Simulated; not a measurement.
# NbO6Ba2Tb, r2SCAN: a self-consistent calculation at fixed positions

Program: an electronic-structure code (development build), plane waves with its own PAW datasets. The cell is strained, with displaced atoms. It was generated, and needn't be a real material.

## Input

Lengths are in Å, energies in eV and positions fractional. Keys for the starting density, mixing and convergence are left out.

```yaml
crystal:
  lattice:
    - [0.012976, 5.919176, 0.003624]
    - [5.926958, 0.012976, 0.055578]
    - [2.930581, 2.963508, -4.310134]
  atoms:
    - { symbol: Nb, position: [0.489778, 0.487836, 0.025507] }
    - { symbol: O, position: [0.271033, 0.246165, 0.014479] }
    - { symbol: O, position: [0.257308, 0.735037, 0.004286] }
    - { symbol: O, position: [0.679838, 0.748609, 0.019418] }
    - { symbol: O, position: [0.777727, 0.316553, 0.989245] }
    - { symbol: Ba, position: [0.764924, 0.262393, 0.470824] }
    - { symbol: Ba, position: [0.253801, 0.751607, 0.509979] }
    - { symbol: O, position: [0.278018, 0.260498, 0.463056] }
    - { symbol: O, position: [0.746195, 0.761617, 0.522145] }
    - { symbol: Tb, position: [0.005127, 0.014749, 0.003475] }
kpoints:
  mp_grid: { grid: [4, 4, 4], shift: [0.0, 0.5, 0.5] }
magnetization:
  spin_polarized: false
scf:
  occupations: { method: fermi_dirac, width: 0.0395 }
  lower_state_search: standard
hamiltonian:
  pseudopotentials: { kind: paw }
  xc: r2scan
basis:
  ecutwfc: 500
```

## Result

- Free energy: -29872.3948 eV per cell, -2987.2395 eV per atom (its zero depends on the PAW datasets)
- Energy extrapolated to zero smearing: -29872.3948 eV per cell
- Valence electrons: 88
- k-points at the start of the run: 32
- Spin: not polarised

Electrons near each atom are the smooth valence density's integral over a sphere (radii in Å: Nb 1.40, O 0.95, Ba 1.40, Tb 1.40). The spheres may overlap, only waves up to 11 Å⁻¹ are summed, and the values aren't ionic charges.

| Atom | Electrons |
|---|---|
| Nb 1 | 12.18 |
| O 2 | 5.78 |
| O 3 | 5.75 |
| O 4 | 5.77 |
| O 5 | 5.79 |
| Ba 6 | 7.36 |
| Ba 7 | 7.36 |
| O 8 | 5.78 |
| O 9 | 5.69 |
| Tb 10 | 17.02 |

Long-wave Fourier components of the smooth valence density, as the integral over the cell of the density times exp(-iG·r), in electrons:

| h k l | d, Å | Re | Im |
|---|---|---|---|
| 0 1 0 | 4.937 | 2.47 | -1.55 |
| 1 0 0 | 4.893 | 2.54 | -1.55 |
| 1 0 1 | 4.887 | 2.98 | -0.11 |
| 0 1 1 | 4.853 | 0.28 | -0.63 |
| 0 0 1 | 4.339 | 22.9 | -3.87 |
| 1 1 1 | 4.197 | 22.1 | -6.09 |
| 1 -1 0 | 4.179 | 22.2 | 1.71 |
| 1 1 0 | 3.038 | 15.7 | -3.76 |
| 1 -1 1 | 3.029 | 15.8 | -1.14 |
| 1 1 2 | 2.996 | 15.6 | -4.23 |
| 1 -1 -1 | 2.992 | 15.4 | 3.74 |
| 0 2 1 | 2.963 | 16.5 | -0.32 |
| 2 0 1 | 2.960 | 17.2 | -2.29 |
| 0 1 -1 | 2.619 | 4.63 | -1.94 |

This state isn't known to be the ground state. Spin polarisation was switched off, and a magnetic state may lie much lower.
